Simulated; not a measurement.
# Cu4N2, PBEsol: a self-consistent calculation at fixed positions

Program: an electronic-structure code (development build), plane waves with its own PAW datasets. The cell is a known structure type with other elements put in, then strained and with its atoms displaced. It was generated, and needn't be a real material.

## Input

Lengths are in Å, energies in eV and positions fractional. Keys for the starting density, mixing and convergence are left out.

```yaml
crystal:
  lattice:
    - [3.445896, 0.012935, -0.053851]
    - [0.012935, 3.499641, -0.006673]
    - [-0.082166, -0.010182, 5.235262]
  atoms:
    - { symbol: Cu, position: [0.984807, 0.957061, 0.029349], spin: 1, spin_axis: [0.90688, -0.41889, -0.04576] }
    - { symbol: Cu, position: [0.602225, 0.451103, 0.996929], spin: 1, spin_axis: [-0.8635, -0.25365, 0.43592] }
    - { symbol: Cu, position: [0.984374, 0.537284, 0.300725], spin: 1, spin_axis: [0.22679, -0.97368, -0.02243] }
    - { symbol: Cu, position: [0.460667, 0.946332, 0.650014], spin: 1, spin_axis: [0.39353, 0.56003, -0.72904] }
    - { symbol: "N", position: [0.010531, 0.510256, 0.682752] }
    - { symbol: "N", position: [0.436328, 0.113572, 0.281783] }
kpoints:
  mp_grid: { grid: [5, 5, 4], shift: [0.0, 0.5, 0.0] }
magnetization:
  noncollinear: true
  spin_orbit: false
scf:
  occupations: { method: fermi_dirac, width: 0.0582 }
hamiltonian:
  pseudopotentials: { kind: paw }
  xc: pbesol
basis:
  ecutwfc: 420
```

## Result

- Free energy: -27105.2301 eV per cell, -4517.5383 eV per atom (its zero depends on the PAW datasets)
- Energy extrapolated to zero smearing: -27105.2034 eV per cell
- Valence electrons: 86
- k-points at the start of the run: 100
- Spin: spinor wavefunctions, with every site's spin moment under 0.01 μB

Electrons near each atom are the smooth valence density's integral over a sphere (radii in Å: Cu 1.40, N 1.02). The spheres may overlap, only waves up to 11 Å⁻¹ are summed, and the values aren't ionic charges.

| Atom | Electrons |
|---|---|
| Cu 1 | 19.32 |
| Cu 2 | 19.38 |
| Cu 3 | 19.33 |
| Cu 4 | 18.58 |
| N 5 | 4.51 |
| N 6 | 4.63 |

Long-wave Fourier components of the smooth valence density, as its integral over the cell times exp(-iG·r), in electrons:

| h k l | d, Å | Re | Im |
|---|---|---|---|
| 0 0 1 | 5.233 | 15.9 | -5.55 |
| 0 1 0 | 3.499 | -1.19 | 5.97 |
| 1 0 0 | 3.445 | 3.70 | 6.81 |
| 1 0 -1 | 2.920 | 2.32 | 33.7 |
| 0 1 -1 | 2.914 | -0.72 | -20.1 |
| 0 1 1 | 2.904 | -4.93 | 12.0 |
| 1 0 1 | 2.837 | 8.74 | -9.80 |
| 0 0 2 | 2.617 | 6.50 | -10.3 |
| 1 1 0 | 2.464 | -4.56 | -3.93 |
| 1 -1 0 | 2.446 | -8.79 | -18.4 |
| 1 1 -1 | 2.251 | 25.9 | 2.01 |
| 1 -1 -1 | 2.233 | 38.1 | -9.02 |
| 1 1 1 | 2.208 | 42.2 | 4.90 |
| 1 -1 1 | 2.199 | 23.7 | -13.0 |

This state isn't known to be the ground state.
